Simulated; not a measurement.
# PdSn3, a composed functional: a self-consistent calculation at fixed positions

Program: an electronic-structure code (development build), plane waves with its own PAW datasets. The cell matches entry 9009821 of the Crystallography Open Database, at 1.009 times its volume per atom.

## Input

Lengths are in Å, energies in eV and positions fractional. Keys for the starting density, mixing and convergence are left out.

```yaml
crystal:
  lattice:
    - [3.98776483, 0.0, 0.0]
    - [0.0, 3.98776483, 0.0]
    - [0.0, 0.0, 3.98776483]
  atoms:
    - { symbol: Pd, position: [0.0, 0.0, 0.0] }
    - { symbol: Sn, position: [0.0, 0.5, 0.5] }
    - { symbol: Sn, position: [0.5, 0.0, 0.5] }
    - { symbol: Sn, position: [0.5, 0.5, 0.0] }
kpoints:
  mp_grid: { grid: [5, 5, 5], shift: [0.0, 0.0, 0.0] }
magnetization:
  spin_polarized: false
scf:
  occupations: { method: gaussian, width: 0.1356 }
  lower_state_search: "off"
hamiltonian:
  pseudopotentials: { kind: paw }
  xc: { exchange: pbe, correlation: pbe }
basis:
  ecutwfc: 420
```

## Result

- Free energy: -25041.1291 eV per cell, -6260.2823 eV per atom (its zero depends on the PAW datasets)
- Energy extrapolated to zero smearing: -25041.1191 eV per cell
- Valence electrons: 60
- k-points at the start of the run: 10
- Spin: not polarised

Electrons near each atom are the smooth valence density's integral over a sphere (radii in Å: Pd 1.40, Sn 1.40). The spheres may overlap, only waves up to 11 Å⁻¹ are summed, and the values aren't ionic charges.

| Atom | Electrons |
|---|---|
| Pd 1 | 17.71 |
| Sn 2 | 12.76 |
| Sn 3 | 12.76 |
| Sn 4 | 12.76 |

Long-wave Fourier components of the smooth valence density, as its integral over the cell times exp(-iG·r), in electrons:

| h k l | d, Å | Re | Im |
|---|---|---|---|
| 0 0 1 | 3.988 | 3.93 | 0.00 |
| 0 1 0 | 3.988 | 3.93 | 0.00 |
| 1 0 0 | 3.988 | 3.93 | 0.00 |
| 0 1 1 | 2.820 | 3.40 | 0.00 |
| 0 1 -1 | 2.820 | 3.40 | 0.00 |
| 1 0 1 | 2.820 | 3.40 | 0.00 |
| 1 0 -1 | 2.820 | 3.40 | 0.00 |
| 1 1 0 | 2.820 | 3.40 | 0.00 |
| 1 -1 0 | 2.820 | 3.40 | 0.00 |
| 1 1 1 | 2.302 | 27.7 | 0.00 |
| 1 1 -1 | 2.302 | 27.7 | 0.00 |
| 1 -1 1 | 2.302 | 27.7 | 0.00 |
| 1 -1 -1 | 2.302 | 27.7 | 0.00 |
| 0 0 2 | 1.994 | 22.8 | 0.00 |

This state isn't known to be the ground state.
